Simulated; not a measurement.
# Li2Ni8B2, a composed functional: a self-consistent calculation at fixed positions

Program: an electronic-structure code (development build), plane waves with its own PAW datasets. The cell is a known structure type with other elements put in, then strained and with its atoms displaced. It was generated, and needn't be a real material.

## Input

Lengths are in Å, energies in eV and positions fractional. Keys for the starting density, mixing and convergence are left out.

```yaml
crystal:
  lattice:
    - [2.394954, 4.201866, -0.02217]
    - [-2.373013, 4.189198, -0.017441]
    - [-0.006389, -0.030896, 6.415751]
  atoms:
    - { symbol: Li, position: [0.994176, 0.995996, 0.494433] }
    - { symbol: Ni, position: [0.49462, 0.498793, 0.216438] }
    - { symbol: Ni, position: [0.499774, 0.002353, 0.203618] }
    - { symbol: Ni, position: [0.007993, 0.50339, 0.204722] }
    - { symbol: Ni, position: [0.013089, 0.488388, 0.802353] }
    - { symbol: Ni, position: [0.496705, 0.002318, 0.792612] }
    - { symbol: Ni, position: [0.502926, 0.501703, 0.7938] }
    - { symbol: Ni, position: [0.34624, 0.323982, 0.502756] }
    - { symbol: Ni, position: [0.674966, 0.666535, 0.506014] }
    - { symbol: Li, position: [0.011135, 0.005491, 0.99711] }
    - { symbol: B, position: [0.33598, 0.347612, 0.002893] }
    - { symbol: B, position: [0.665033, 0.67578, 0.998701] }
kpoints:
  mp_grid: { grid: [4, 4, 3], shift: [0.5, 0.0, 0.0] }
magnetization:
  spin_polarized: false
scf:
  occupations: { method: fermi_dirac }
  lower_state_search: "off"
hamiltonian:
  pseudopotentials: { kind: paw }
  xc: { exchange: { pbe: 0.24, b88: 0.76 }, correlation: lda }
basis:
  ecutwfc: 420
```

## Result

- Free energy: -47747.0238 eV per cell, -3978.9187 eV per atom (its zero depends on the PAW datasets)
- Energy extrapolated to zero smearing: -47746.8563 eV per cell
- Valence electrons: 156
- k-points at the start of the run: 24
- Spin: not polarised

Electrons near each atom are the smooth valence density's integral over a sphere (radii in Å: Li 1.40, Ni 1.38, B 1.15). The spheres may overlap, only waves up to 11 Å⁻¹ are summed, and the values aren't ionic charges.

| Atom | Electrons |
|---|---|
| Li 1 | 2.62 |
| Ni 2 | 18.35 |
| Ni 3 | 18.41 |
| Ni 4 | 18.39 |
| Ni 5 | 18.44 |
| Ni 6 | 18.44 |
| Ni 7 | 18.39 |
| Ni 8 | 17.89 |
| Ni 9 | 17.84 |
| Li 10 | 2.88 |
| B 11 | 3.82 |
| B 12 | 3.67 |

Long-wave Fourier components of the smooth valence density, as its integral over the cell times exp(-iG·r), in electrons:

| h k l | d, Å | Re | Im |
|---|---|---|---|
| 0 0 1 | 6.415 | -1.01 | 0.48 |
| 1 1 0 | 4.195 | -44.3 | 2.20 |
| 1 0 0 | 4.155 | -44.4 | -1.65 |
| 0 1 0 | 4.136 | -43.1 | -1.50 |
| 1 1 -1 | 3.527 | 0.98 | 0.21 |
| 1 0 -1 | 3.498 | 7.20 | -1.41 |
| 1 1 1 | 3.496 | 5.88 | -0.99 |
| 0 1 -1 | 3.481 | 3.52 | -0.07 |
| 1 0 1 | 3.477 | 6.48 | -2.43 |
| 0 1 1 | 3.471 | 5.03 | 0.21 |
| 0 0 2 | 3.208 | -36.5 | 0.69 |
| 1 1 -2 | 2.560 | 8.48 | -2.50 |
| 1 0 -2 | 2.547 | 11.8 | 1.70 |
| 0 1 -2 | 2.538 | 10.7 | 2.41 |

This state isn't known to be the ground state.
